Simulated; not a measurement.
# Nb2Ru6, a composed functional: a self-consistent calculation at fixed positions

Program: an electronic-structure code (development build), plane waves with its own PAW datasets. The cell is disordered. It was generated, and needn't be a real material.

## Input

Lengths are in Å, energies in eV and positions fractional. Keys for the starting density, mixing and convergence are left out.

```yaml
crystal:
  lattice:
    - [4.591141, 0.357875, 0.303761]
    - [-0.330099, 5.828198, -0.482853]
    - [-0.183244, 0.226469, 4.520515]
  atoms:
    - { symbol: Nb, position: [0.630803, 0.09939, 0.994503] }
    - { symbol: Nb, position: [0.536058, 0.33091, 0.508891] }
    - { symbol: Ru, position: [0.0631, 0.657017, 0.560291] }
    - { symbol: Ru, position: [0.042762, 0.299448, 0.260206] }
    - { symbol: Ru, position: [0.60514, 0.894724, 0.487769] }
    - { symbol: Ru, position: [0.119971, 0.065146, 0.694309] }
    - { symbol: Ru, position: [0.870508, 0.708714, 0.065847] }
    - { symbol: Ru, position: [0.372494, 0.60226, 0.112206] }
kpoints:
  mp_grid: { grid: [4, 3, 4], shift: [0.5, 0.5, 0.0] }
magnetization:
  spin_polarized: false
scf:
  occupations: { method: fermi_dirac, width: 0.0155 }
  lower_state_search: "off"
hamiltonian:
  pseudopotentials: { kind: paw }
  xc:
    exchange: { pbe: { weight: 1.0, kappa: 1.063, mu: 0.159 } }
    correlation: pbesol
basis:
  ecutwfc: 420
```

## Result

- Free energy: -44108.9524 eV per cell, -5513.6191 eV per atom (its zero depends on the PAW datasets)
- Energy extrapolated to zero smearing: -44108.9490 eV per cell
- Valence electrons: 122
- k-points at the start of the run: 24
- Spin: not polarised

Electrons near each atom are the smooth valence density's integral over a sphere (radii in Å: Nb 1.40, Ru 1.40). The spheres may overlap, only waves up to 11 Å⁻¹ are summed, and the values aren't ionic charges.

| Atom | Electrons |
|---|---|
| Nb 1 | 11.83 |
| Nb 2 | 11.78 |
| Ru 3 | 15.64 |
| Ru 4 | 15.64 |
| Ru 5 | 15.60 |
| Ru 6 | 15.46 |
| Ru 7 | 15.72 |
| Ru 8 | 15.62 |

Long-wave Fourier components of the smooth valence density, as its integral over the cell times exp(-iG·r), in electrons:

| h k l | d, Å | Re | Im |
|---|---|---|---|
| 0 1 0 | 5.854 | 0.65 | 7.34 |
| 1 0 0 | 4.612 | 7.17 | 0.12 |
| 0 0 1 | 4.526 | -8.32 | -9.49 |
| 1 1 0 | 3.652 | -9.36 | 12.8 |
| 0 1 -1 | 3.635 | -5.15 | -13.0 |
| 1 -1 0 | 3.594 | -0.40 | 7.35 |
| 0 1 1 | 3.529 | -5.32 | 20.7 |
| 1 0 1 | 3.280 | 3.09 | 7.58 |
| 1 0 -1 | 3.183 | -4.48 | 2.37 |
| 0 2 0 | 2.927 | -9.49 | -15.3 |
| 1 -1 1 | 2.874 | 21.6 | 6.68 |
| 1 1 1 | 2.849 | 3.47 | 7.70 |
| 1 1 -1 | 2.836 | 5.08 | -4.24 |
| 1 -1 -1 | 2.759 | -13.4 | 0.41 |

This state isn't known to be the ground state.
